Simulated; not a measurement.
# Er2Cs2Se6Zn2, PBE: a self-consistent calculation at fixed positions

Program: an electronic-structure code (development build), plane waves with its own PAW datasets. The cell is strained, with displaced atoms. It was generated, and needn't be a real material.

## Input

Lengths are in Å, energies in eV and positions fractional. Keys for the starting density, mixing and convergence are left out.

```yaml
crystal:
  lattice:
    - [4.047683, -0.082948, -0.039575]
    - [2.183185, -8.093974, 0.034239]
    - [0.104378, 0.074177, -10.897246]
  atoms:
    - { symbol: Er, position: [0.005434, 0.996913, 0.001167] }
    - { symbol: Er, position: [0.04263, 0.987875, 0.501004] }
    - { symbol: Cs, position: [0.731166, 0.513694, 0.755507] }
    - { symbol: Cs, position: [0.284043, 0.47441, 0.246178] }
    - { symbol: Se, position: [0.365904, 0.217213, 0.949804] }
    - { symbol: Se, position: [0.624218, 0.750283, 0.446578] }
    - { symbol: Se, position: [0.622808, 0.768695, 0.057248] }
    - { symbol: Se, position: [0.380485, 0.216132, 0.557476] }
    - { symbol: Se, position: [0.038369, 0.89175, 0.76576] }
    - { symbol: Se, position: [0.921351, 0.099927, 0.256128] }
    - { symbol: Zn, position: [0.481815, 0.071421, 0.73481] }
    - { symbol: Zn, position: [0.526101, 0.925806, 0.251176] }
kpoints:
  mp_grid: { grid: [5, 3, 2], shift: [0.0, 0.0, 0.0] }
magnetization:
  spin_polarized: false
scf:
  occupations: { method: fermi_dirac }
  lower_state_search: "off"
hamiltonian:
  pseudopotentials: { kind: paw }
  xc: pbe
basis:
  ecutwfc: 420
```

## Result

- Free energy: -74981.2919 eV per cell, -6248.4410 eV per atom (its zero depends on the PAW datasets)
- Energy extrapolated to zero smearing: -74980.7080 eV per cell
- Valence electrons: 182
- k-points at the start of the run: 16
- Spin: not polarised

Electrons near each atom are the smooth valence density's integral over a sphere (radii in Å: Er 1.40, Cs 1.40, Se 1.40, Zn 1.40). The spheres may overlap, only waves up to 11 Å⁻¹ are summed, and the values aren't ionic charges.

| Atom | Electrons |
|---|---|
| Er 1 | 20.05 |
| Er 2 | 20.02 |
| Cs 3 | 6.69 |
| Cs 4 | 6.70 |
| Se 5 | 15.08 |
| Se 6 | 15.06 |
| Se 7 | 15.08 |
| Se 8 | 15.15 |
| Se 9 | 15.15 |
| Se 10 | 15.15 |
| Zn 11 | 11.45 |
| Zn 12 | 11.34 |

Long-wave Fourier components of the smooth valence density, as its integral over the cell times exp(-iG·r), in electrons:

| h k l | d, Å | Re | Im |
|---|---|---|---|
| 0 0 1 | 10.895 | 0.34 | -0.42 |
| 0 1 0 | 8.047 | 78.1 | 2.77 |
| 0 1 -1 | 6.517 | -8.82 | -0.82 |
| 0 1 1 | 6.430 | 10.5 | 0.93 |
| 0 0 2 | 5.447 | 20.5 | 0.12 |
| 0 1 -2 | 4.541 | 15.3 | 2.08 |
| 0 1 2 | 4.482 | 10.2 | 0.95 |
| 0 2 0 | 4.024 | 12.4 | -2.92 |
| 1 1 0 | 3.961 | -0.56 | -2.92 |
| 1 0 0 | 3.886 | 0.27 | -1.85 |
| 0 2 -1 | 3.792 | 2.78 | 3.30 |
| 0 2 1 | 3.757 | -2.52 | 3.10 |
| 1 1 1 | 3.741 | -13.8 | 1.67 |
| 1 1 -1 | 3.704 | 14.6 | 5.16 |

This state isn't known to be the ground state.
